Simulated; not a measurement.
# O2Se2Cl2, r2SCAN: a self-consistent calculation at fixed positions

Program: an electronic-structure code (development build), plane waves with its own PAW datasets. The cell is a known structure type with other elements put in, then strained and with its atoms displaced. It was generated, and needn't be a real material.

## Input

Lengths are in Å, energies in eV and positions fractional. Keys for the starting density, mixing and convergence are left out.

```yaml
crystal:
  lattice:
    - [3.896954, 0.032061, 0.003957]
    - [0.032061, 3.886915, -0.008989]
    - [0.006683, -0.015179, 6.472254]
  atoms:
    - { symbol: O, position: [0.965528, 0.015742, 0.98243] }
    - { symbol: O, position: [0.503244, 0.517574, 0.978094] }
    - { symbol: Se, position: [0.985346, 0.508137, 0.164336] }
    - { symbol: Se, position: [0.498312, 0.950488, 0.797825] }
    - { symbol: Cl, position: [0.028084, 0.4682, 0.632161] }
    - { symbol: Cl, position: [0.467344, 0.975903, 0.369352] }
kpoints:
  mp_grid: { grid: [5, 5, 3], shift: [0.0, 0.5, 0.0] }
magnetization:
  spin_polarized: false
scf:
  occupations: { method: gaussian, width: 0.2246 }
  lower_state_search: "off"
hamiltonian:
  pseudopotentials: { kind: paw }
  xc: r2scan
basis:
  ecutwfc: 500
```

## Result

- Free energy: -14253.6092 eV per cell, -2375.6015 eV per atom (its zero depends on the PAW datasets)
- Energy extrapolated to zero smearing: -14253.5648 eV per cell
- Valence electrons: 58
- k-points at the start of the run: 38
- Spin: not polarised

Electrons near each atom are the smooth valence density's integral over a sphere (radii in Å: O 0.95, Se 1.40, Cl 1.28). The spheres may overlap, only waves up to 11 Å⁻¹ are summed, and the values aren't ionic charges.

| Atom | Electrons |
|---|---|
| O 1 | 5.43 |
| O 2 | 5.46 |
| Se 3 | 14.45 |
| Se 4 | 14.57 |
| Cl 5 | 6.14 |
| Cl 6 | 6.12 |

Long-wave Fourier components of the smooth valence density, as its integral over the cell times exp(-iG·r), in electrons:

| h k l | d, Å | Re | Im |
|---|---|---|---|
| 0 0 1 | 6.472 | 14.5 | 2.80 |
| 1 0 0 | 3.897 | -0.13 | 0.41 |
| 0 1 0 | 3.886 | -0.54 | 4.19 |
| 1 0 1 | 3.341 | 3.17 | -12.3 |
| 0 1 -1 | 3.339 | -0.84 | -12.6 |
| 1 0 -1 | 3.335 | 1.52 | 17.4 |
| 0 1 1 | 3.325 | -4.39 | 15.5 |
| 0 0 2 | 3.236 | -6.23 | -1.23 |
| 1 1 0 | 2.775 | -17.5 | -4.82 |
| 1 -1 0 | 2.729 | -17.3 | 4.10 |
| 1 1 -1 | 2.552 | 1.59 | -0.74 |
| 1 1 1 | 2.549 | 5.46 | -0.15 |
| 1 -1 1 | 2.519 | -1.52 | 1.56 |
| 1 -1 -1 | 2.511 | 8.03 | 0.60 |

This state isn't known to be the ground state.
